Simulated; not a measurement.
# ZnCd2, PBE: a self-consistent calculation at fixed positions

Program: an electronic-structure code (development build), plane waves with its own PAW datasets. The cell is a known structure type with other elements put in, then strained and with its atoms displaced. It was generated, and needn't be a real material.

## Input

Lengths are in Å, energies in eV and positions fractional. Keys for the starting density, mixing and convergence are left out.

```yaml
crystal:
  lattice:
    - [3.653693, 0.032879, 0.00321]
    - [-1.798373, 3.073477, -0.010227]
    - [-1.811942, 0.996744, 6.099225]
  atoms:
    - { symbol: Zn, position: [0.930148, 0.006264, 0.018882] }
    - { symbol: Cd, position: [0.187236, 0.695342, 0.759665] }
    - { symbol: Cd, position: [0.733932, 0.330461, 0.267782] }
kpoints:
  mp_grid: { grid: [6, 6, 3], shift: [0.5, 0.0, 0.0] }
magnetization:
  spin_polarized: false
scf:
  occupations: { method: fermi_dirac }
  lower_state_search: "off"
hamiltonian:
  pseudopotentials: { kind: paw }
  xc: pbe
basis:
  ecutwfc: 420
```

## Result

- Free energy: -19826.7595 eV per cell, -6608.9198 eV per atom (its zero depends on the PAW datasets)
- Energy extrapolated to zero smearing: -19826.7420 eV per cell
- Valence electrons: 52
- k-points at the start of the run: 54
- Spin: not polarised

Electrons near each atom are the smooth valence density's integral over a sphere (radii in Å: Zn 1.40, Cd 1.40). The spheres may overlap, only waves up to 11 Å⁻¹ are summed, and the values aren't ionic charges.

| Atom | Electrons |
|---|---|
| Zn 1 | 11.48 |
| Cd 2 | 18.75 |
| Cd 3 | 18.78 |

Long-wave Fourier components of the smooth valence density, as its integral over the cell times exp(-iG·r), in electrons:

| h k l | d, Å | Re | Im |
|---|---|---|---|
| 0 0 1 | 6.104 | 9.87 | -1.20 |
| 1 0 0 | 3.123 | 11.7 | 4.64 |
| 1 -1 -1 | 3.073 | 14.5 | 8.09 |
| 0 0 2 | 3.052 | -18.5 | 2.66 |
| 0 1 0 | 3.049 | -2.69 | 0.58 |
| 1 0 -1 | 2.997 | -18.0 | -4.27 |
| 1 -1 0 | 2.957 | -16.8 | -4.40 |
| 0 1 1 | 2.922 | -15.2 | 2.65 |
| 1 0 1 | 2.605 | 30.8 | 6.25 |
| 1 -1 -2 | 2.573 | 25.6 | 15.9 |
| 0 1 -1 | 2.567 | 29.5 | 0.72 |
| 1 0 -2 | 2.398 | 3.62 | 3.65 |
| 1 -1 1 | 2.380 | 1.30 | 1.19 |
| 0 1 2 | 2.355 | 16.6 | -4.49 |

This state isn't known to be the ground state.
